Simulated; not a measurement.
# Ce12Ru4, a composed functional: a self-consistent calculation at fixed positions

Program: an electronic-structure code (development build), plane waves with its own PAW datasets. The cell is strained, with displaced atoms. It was generated, and needn't be a real material.

## Input

Lengths are in Å, energies in eV and positions fractional. Keys for the starting density, mixing and convergence are left out.

```yaml
crystal:
  lattice:
    - [7.14329323, -0.09637534, -0.08029677]
    - [-0.13125518, 9.98276937, -0.01458104]
    - [-0.07117163, -0.00948958, 6.51307432]
  atoms:
    - { symbol: Ce, position: [0.17579914, 0.06698368, 0.66997838] }
    - { symbol: Ce, position: [0.33661304, 0.92945177, 0.16758066] }
    - { symbol: Ce, position: [0.66743766, 0.43676605, 0.84187377] }
    - { symbol: Ce, position: [0.82968993, 0.56166451, 0.32912883] }
    - { symbol: Ce, position: [0.83744241, 0.93909555, 0.31520169] }
    - { symbol: Ce, position: [0.67394301, 0.07373903, 0.83273625] }
    - { symbol: Ce, position: [0.31694522, 0.55485659, 0.16137071] }
    - { symbol: Ce, position: [0.17302597, 0.42616702, 0.67751559] }
    - { symbol: Ce, position: [0.0400955, 0.24886617, 0.137578] }
    - { symbol: Ce, position: [0.454441, 0.75140728, 0.65526422] }
    - { symbol: Ce, position: [0.55669971, 0.24415904, 0.35158288] }
    - { symbol: Ce, position: [0.9550013, 0.7499722, 0.86784319] }
    - { symbol: Ru, position: [0.38495886, 0.25612737, 0.96197973] }
    - { symbol: Ru, position: [0.12615024, 0.74782816, 0.49282198] }
    - { symbol: Ru, position: [0.88191891, 0.25136194, 0.5329218] }
    - { symbol: Ru, position: [0.63556185, 0.75060977, 0.0196259] }
kpoints:
  mp_grid: { grid: [3, 2, 3], shift: [0.0, 0.5, 0.5] }
magnetization:
  spin_polarized: false
scf:
  occupations: { method: cold, width: 0.1272 }
  lower_state_search: "off"
hamiltonian:
  pseudopotentials: { kind: paw }
  xc: { exchange: { slater: 0.13, b88: 0.87 }, correlation: pbesol }
basis:
  ecutwfc: 420
```

## Result

- Free energy: -102440.1281 eV per cell, -6402.5080 eV per atom (its zero depends on the PAW datasets)
- Energy extrapolated to zero smearing: -102440.0850 eV per cell
- Valence electrons: 208
- k-points at the start of the run: 9
- Spin: not polarised

Electrons near each atom are the smooth valence density's integral over a sphere (radii in Å: Ce 1.40, Ru 1.40). The spheres may overlap, only waves up to 11 Å⁻¹ are summed, and the values aren't ionic charges.

| Atom | Electrons |
|---|---|
| Ce 1 | 9.38 |
| Ce 2 | 9.36 |
| Ce 3 | 9.41 |
| Ce 4 | 9.37 |
| Ce 5 | 9.37 |
| Ce 6 | 9.39 |
| Ce 7 | 9.35 |
| Ce 8 | 9.42 |
| Ce 9 | 9.45 |
| Ce 10 | 9.54 |
| Ce 11 | 9.51 |
| Ce 12 | 9.56 |
| Ru 13 | 15.27 |
| Ru 14 | 15.23 |
| Ru 15 | 15.28 |
| Ru 16 | 15.33 |

Long-wave Fourier components of the smooth valence density, as its integral over the cell times exp(-iG·r), in electrons:

| h k l | d, Å | Re | Im |
|---|---|---|---|
| 0 1 0 | 9.980 | -0.79 | -1.87 |
| 1 0 0 | 7.140 | 1.12 | 1.16 |
| 0 0 1 | 6.512 | 4.02 | 3.64 |
| 1 -1 0 | 5.882 | -0.80 | 0.16 |
| 1 1 0 | 5.735 | 0.36 | 1.55 |
| 0 1 -1 | 5.462 | -6.51 | 1.35 |
| 0 1 1 | 5.445 | 4.33 | 0.14 |
| 0 2 0 | 4.990 | -41.5 | 1.24 |
| 1 0 -1 | 4.865 | -35.5 | 3.61 |
| 1 0 1 | 4.759 | -29.4 | 1.32 |
| 1 -1 -1 | 4.401 | 30.7 | -0.92 |
| 1 1 -1 | 4.347 | -29.6 | 2.61 |
| 1 -1 1 | 4.330 | 31.2 | 0.58 |
| 1 1 1 | 4.262 | -28.4 | 2.98 |

This state isn't known to be the ground state.
